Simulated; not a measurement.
# S6In2Zn3, PBE: a self-consistent calculation at fixed positions

Program: an electronic-structure code (development build), plane waves with its own PAW datasets. The cell is a slab in vacuum. It was generated, and needn't be a real material.

## Input

Lengths are in Å, energies in eV and positions fractional. Keys for the starting density, mixing and convergence are left out.

```yaml
crystal:
  lattice:
    - [3.990394, 0.0, 0.0]
    - [-1.894544, -3.289617, 0.0]
    - [0.0, 0.0, 33.03186777]
  atoms:
    - { symbol: S, position: [0.902737, 0.058073, 0.5554346] }
    - { symbol: In, position: [0.247737, 0.658959, 0.40008359] }
    - { symbol: In, position: [0.519791, 0.346708, 0.59565778] }
    - { symbol: S, position: [0.276421, 0.576809, 0.4767988] }
    - { symbol: Zn, position: [0.031898, 0.98864, 0.25732726] }
    - { symbol: S, position: [0.018284, 0.991852, 0.35840581] }
    - { symbol: Zn, position: [0.276752, 0.638776, 0.72456871] }
    - { symbol: S, position: [0.867831, 0.027455, 0.74267274] }
    - { symbol: S, position: [0.308406, 0.711701, 0.26739458] }
    - { symbol: S, position: [0.359396, 0.812474, 0.64890117] }
    - { symbol: Zn, position: [0.967684, 0.99159, 0.49064663] }
kpoints:
  mp_grid: { grid: [5, 6, 1], shift: [0.0, 0.0, 0.0] }
magnetization:
  spin_polarized: false
scf:
  occupations: { method: fermi_dirac }
  lower_state_search: "off"
hamiltonian:
  pseudopotentials: { kind: paw }
  xc: pbe
efield:
  axis: 3
  dipole_correction: true
basis:
  ecutwfc: 420
```

## Result

- Free energy: -26567.6970 eV per cell, -2415.2452 eV per atom (its zero depends on the PAW datasets)
- Energy extrapolated to zero smearing: -26567.6338 eV per cell
- Valence electrons: 98
- k-points at the start of the run: 16
- Spin: not polarised

Electrons near each atom are the smooth valence density's integral over a sphere (radii in Å: S 1.32, In 1.40, Zn 1.40). The spheres may overlap, only waves up to 11 Å⁻¹ are summed, and the values aren't ionic charges.

| Atom | Electrons |
|---|---|
| S 1 | 5.46 |
| In 2 | 11.47 |
| In 3 | 11.38 |
| S 4 | 5.61 |
| Zn 5 | 11.63 |
| S 6 | 5.25 |
| Zn 7 | 11.47 |
| S 8 | 5.40 |
| S 9 | 5.64 |
| S 10 | 5.20 |
| Zn 11 | 11.86 |

Long-wave Fourier components of the smooth valence density, as its integral over the cell times exp(-iG·r), in electrons:

| h k l | d, Å | Re | Im |
|---|---|---|---|
| 0 0 1 | 33.032 | -55.2 | 0.26 |
| 0 0 2 | 16.516 | -7.20 | -2.22 |
| 0 0 3 | 11.011 | 7.27 | 1.02 |
| 0 0 4 | 8.258 | 19.0 | 3.46 |
| 0 0 5 | 6.606 | -3.53 | -2.67 |
| 0 0 6 | 5.505 | -25.5 | -3.30 |
| 0 0 7 | 4.719 | 7.81 | 1.51 |
| 0 0 8 | 4.129 | 32.3 | 10.3 |
| 0 0 9 | 3.670 | -32.8 | -16.0 |
| 1 0 0 | 3.458 | 12.3 | -21.1 |
| 1 0 1 | 3.439 | -8.43 | -6.24 |
| 1 0 -1 | 3.439 | -1.57 | 24.1 |
| 1 0 2 | 3.385 | 6.00 | 22.1 |
| 1 0 -2 | 3.385 | -8.09 | -3.32 |

This state isn't known to be the ground state.
